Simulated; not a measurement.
# Lu4Ru4B8, BLYP: a self-consistent calculation at fixed positions

Program: an electronic-structure code (development build), plane waves with its own PAW datasets. The cell is disordered. It was generated, and needn't be a real material.

## Input

Lengths are in Å, energies in eV and positions fractional. Keys for the starting density, mixing and convergence are left out.

```yaml
crystal:
  lattice:
    - [6.209101, 2.250881, -1.375392]
    - [-0.38513, 5.252637, 0.178146]
    - [0.592358, 1.076504, 5.889461]
  atoms:
    - { symbol: Lu, position: [0.842435, 0.618904, 0.966554] }
    - { symbol: Lu, position: [0.24901, 0.70665, 0.876812] }
    - { symbol: Lu, position: [0.559809, 0.71977, 0.548082] }
    - { symbol: Lu, position: [0.108583, 0.571524, 0.388493] }
    - { symbol: Ru, position: [0.941957, 0.078638, 0.13746] }
    - { symbol: Ru, position: [0.6571, 0.170358, 0.65851] }
    - { symbol: Ru, position: [0.500509, 0.403846, 0.259542] }
    - { symbol: Ru, position: [0.008081, 0.224287, 0.735483] }
    - { symbol: B, position: [0.525402, 0.955568, 0.92575] }
    - { symbol: B, position: [0.666603, 0.897793, 0.196489] }
    - { symbol: B, position: [0.311894, 0.245253, 0.870028] }
    - { symbol: B, position: [0.364689, 0.865572, 0.185428] }
    - { symbol: B, position: [0.850727, 0.275157, 0.406673] }
    - { symbol: B, position: [0.625978, 0.210361, 0.000542] }
    - { symbol: B, position: [0.356863, 0.159096, 0.544323] }
    - { symbol: B, position: [0.2214, 0.207136, 0.145917] }
kpoints:
  mp_grid: { grid: [3, 4, 3], shift: [0.5, 0.0, 0.0] }
magnetization:
  spin_polarized: false
scf:
  occupations: { method: fermi_dirac }
  lower_state_search: "off"
hamiltonian:
  pseudopotentials: { kind: paw }
  xc: blyp
basis:
  ecutwfc: 420
```

## Result

- Free energy: -83837.1068 eV per cell, -5239.8192 eV per atom (its zero depends on the PAW datasets)
- Energy extrapolated to zero smearing: -83836.9491 eV per cell
- Valence electrons: 188
- k-points at the start of the run: 19
- Spin: not polarised

Electrons near each atom are the smooth valence density's integral over a sphere (radii in Å: Lu 1.40, Ru 1.40, B 1.15). The spheres may overlap, only waves up to 11 Å⁻¹ are summed, and the values aren't ionic charges.

| Atom | Electrons |
|---|---|
| Lu 1 | 23.31 |
| Lu 2 | 23.33 |
| Lu 3 | 23.39 |
| Lu 4 | 23.26 |
| Ru 5 | 15.65 |
| Ru 6 | 15.81 |
| Ru 7 | 15.53 |
| Ru 8 | 15.57 |
| B 9 | 3.47 |
| B 10 | 3.14 |
| B 11 | 3.10 |
| B 12 | 3.03 |
| B 13 | 2.98 |
| B 14 | 3.34 |
| B 15 | 2.85 |
| B 16 | 3.01 |

Long-wave Fourier components of the smooth valence density, as its integral over the cell times exp(-iG·r), in electrons:

| h k l | d, Å | Re | Im |
|---|---|---|---|
| 1 0 0 | 6.479 | 6.68 | 4.31 |
| 0 0 1 | 5.855 | 3.99 | 9.11 |
| 0 1 0 | 4.960 | -27.8 | 19.9 |
| 1 0 -1 | 4.598 | 27.5 | 5.28 |
| 1 1 0 | 4.594 | 10.2 | 1.91 |
| 0 1 1 | 4.290 | 1.03 | 16.5 |
| 1 0 1 | 4.128 | 20.1 | -2.39 |
| 1 1 1 | 3.871 | 25.8 | 0.31 |
| 1 -1 0 | 3.502 | -17.8 | 18.7 |
| 0 1 -1 | 3.424 | 10.7 | -4.62 |
| 1 1 -1 | 3.403 | -13.1 | -0.51 |
| 1 -1 -1 | 3.342 | 12.0 | -9.74 |
| 2 0 0 | 3.240 | 13.1 | -15.7 |
| 2 1 0 | 3.135 | 6.44 | -13.4 |

This state isn't known to be the ground state.
